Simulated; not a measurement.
# Sb2Ni2Sm, PBE: a self-consistent calculation at fixed positions

Program: an electronic-structure code (development build), plane waves with its own PAW datasets. The cell is strained, with displaced atoms. It was generated, and needn't be a real material.

## Input

Lengths are in Å, energies in eV and positions fractional. Keys for the starting density, mixing and convergence are left out.

```yaml
crystal:
  lattice:
    - [0.011483, 4.293503, -0.032202]
    - [4.227003, 0.011483, -0.017553]
    - [2.139446, 2.189555, -4.871706]
  atoms:
    - { symbol: Sb, position: [0.360446, 0.364917, 0.267178] }
    - { symbol: Sb, position: [0.622233, 0.621283, 0.745387] }
    - { symbol: Ni, position: [0.739554, 0.25472, 0.495769] }
    - { symbol: Ni, position: [0.243222, 0.761989, 0.503665] }
    - { symbol: Sm, position: [0.006544, 0.019905, 0.998232] }
kpoints:
  mp_grid: { grid: [5, 5, 4], shift: [0.5, 0.5, 0.0] }
magnetization:
  spin_polarized: false
scf:
  occupations: { method: fermi_dirac }
  lower_state_search: "off"
hamiltonian:
  pseudopotentials: { kind: paw }
  xc: pbe
basis:
  ecutwfc: 420
```

## Result

- Free energy: -32890.3351 eV per cell, -6578.0670 eV per atom (its zero depends on the PAW datasets)
- Energy extrapolated to zero smearing: -32889.9252 eV per cell
- Valence electrons: 82
- k-points at the start of the run: 51
- Spin: not polarised

Electrons near each atom are the smooth valence density's integral over a sphere (radii in Å: Sb 1.40, Ni 1.38, Sm 1.40). The spheres may overlap, only waves up to 11 Å⁻¹ are summed, and the values aren't ionic charges.

| Atom | Electrons |
|---|---|
| Sb 1 | 13.67 |
| Sb 2 | 13.64 |
| Ni 3 | 18.09 |
| Ni 4 | 18.10 |
| Sm 5 | 13.78 |

Long-wave Fourier components of the smooth valence density, as its integral over the cell times exp(-iG·r), in electrons:

| h k l | d, Å | Re | Im |
|---|---|---|---|
| 0 0 1 | 4.846 | -21.5 | 0.14 |
| 1 0 1 | 3.947 | -2.77 | -0.49 |
| 1 0 0 | 3.904 | -4.12 | -1.26 |
| 0 1 1 | 3.886 | -5.11 | -1.22 |
| 0 1 0 | 3.863 | -3.41 | -2.02 |
| 1 1 1 | 3.020 | -1.00 | -0.40 |
| 1 -1 0 | 3.004 | -0.85 | -2.01 |
| 1 0 2 | 2.600 | 18.0 | -0.53 |
| 1 1 2 | 2.582 | 31.1 | -0.95 |
| 0 1 2 | 2.577 | 21.3 | -1.28 |
| 1 0 -1 | 2.563 | 18.9 | 0.72 |
| 1 -1 1 | 2.559 | 31.3 | 3.44 |
| 0 1 -1 | 2.557 | 19.0 | -0.02 |
| 1 -1 -1 | 2.548 | 30.7 | 3.08 |

This state isn't known to be the ground state.
